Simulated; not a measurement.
# B2La5N6, PBE: a self-consistent calculation at fixed positions

Program: an electronic-structure code (development build), plane waves with its own PAW datasets. The cell is a slab in vacuum. It was generated, and needn't be a real material.

## Input

Lengths are in Å, energies in eV and positions fractional. Keys for the starting density, mixing and convergence are left out.

```yaml
crystal:
  lattice:
    - [6.374788, 0.0, 0.0]
    - [-1.019226, -3.442695, 0.0]
    - [0.0, 0.0, 17.585427]
  atoms:
    - { symbol: B, position: [0.011225, 0.954594, 0.179309] }
    - { symbol: B, position: [0.199269, 0.093619, 0.093666] }
    - { symbol: La, position: [0.810666, 0.367626, 0.07174] }
    - { symbol: La, position: [0.459589, 0.630743, 0.206944] }
    - { symbol: La, position: [0.904895, 0.387893, 0.304089] }
    - { symbol: La, position: [0.809637, 0.770512, 0.491108] }
    - { symbol: "N", position: [0.081279, 0.024303, 0.018853] }
    - { symbol: "N", position: [0.169892, 0.036635, 0.256967] }
    - { symbol: "N", position: [0.062205, 0.45052, 0.434698] }
    - { symbol: "N", position: [0.621853, 0.688661, 0.33912] }
    - { symbol: La, position: [0.358765, 0.056189, 0.390027] }
    - { symbol: "N", position: [0.470376, 0.17356, 0.097517] }
    - { symbol: "N", position: [0.818003, 0.854816, 0.181847] }
kpoints:
  mp_grid: { grid: [3, 5, 1], shift: [0.5, 0.5, 0.0] }
magnetization:
  spin_polarized: false
scf:
  occupations: { method: fermi_dirac }
  lower_state_search: "off"
hamiltonian:
  pseudopotentials: { kind: paw }
  xc: pbe
basis:
  ecutwfc: 420
```

## Result

- Free energy: -33874.4264 eV per cell, -2605.7251 eV per atom (its zero depends on the PAW datasets)
- Energy extrapolated to zero smearing: -33874.3341 eV per cell
- Valence electrons: 91
- k-points at the start of the run: 8
- Spin: not polarised

Electrons near each atom are the smooth valence density's integral over a sphere (radii in Å: B 1.15, La 1.40, N 1.02). The spheres may overlap, only waves up to 11 Å⁻¹ are summed, and the values aren't ionic charges.

| Atom | Electrons |
|---|---|
| B 1 | 4.51 |
| B 2 | 3.33 |
| La 3 | 8.45 |
| La 4 | 8.41 |
| La 5 | 8.37 |
| La 6 | 8.25 |
| N 7 | 4.75 |
| N 8 | 4.87 |
| N 9 | 4.70 |
| N 10 | 4.76 |
| La 11 | 8.29 |
| N 12 | 4.89 |
| N 13 | 5.44 |

Long-wave Fourier components of the smooth valence density, as the integral over the cell of the density times exp(-iG·r), in electrons:

| h k l | d, Å | Re | Im |
|---|---|---|---|
| 0 0 1 | 17.585 | -2.49 | -55.6 |
| 0 0 2 | 8.793 | 0.48 | -1.37 |
| 1 0 0 | 6.112 | 7.52 | 7.24 |
| 0 0 3 | 5.862 | -1.71 | -13.6 |
| 1 0 1 | 5.774 | 1.64 | -1.39 |
| 1 0 -1 | 5.774 | -1.90 | -0.94 |
| 1 0 2 | 5.019 | 12.1 | 4.76 |
| 1 0 -2 | 5.019 | 1.93 | 2.66 |
| 0 0 4 | 4.396 | 2.46 | -2.82 |
| 1 0 3 | 4.231 | 2.07 | -3.73 |
| 1 0 -3 | 4.231 | 1.87 | -5.88 |
| 1 0 4 | 3.569 | 18.0 | -0.28 |
| 1 0 -4 | 3.569 | 5.17 | 3.77 |
| 0 0 5 | 3.517 | -1.69 | -7.53 |

This state isn't known to be the ground state.
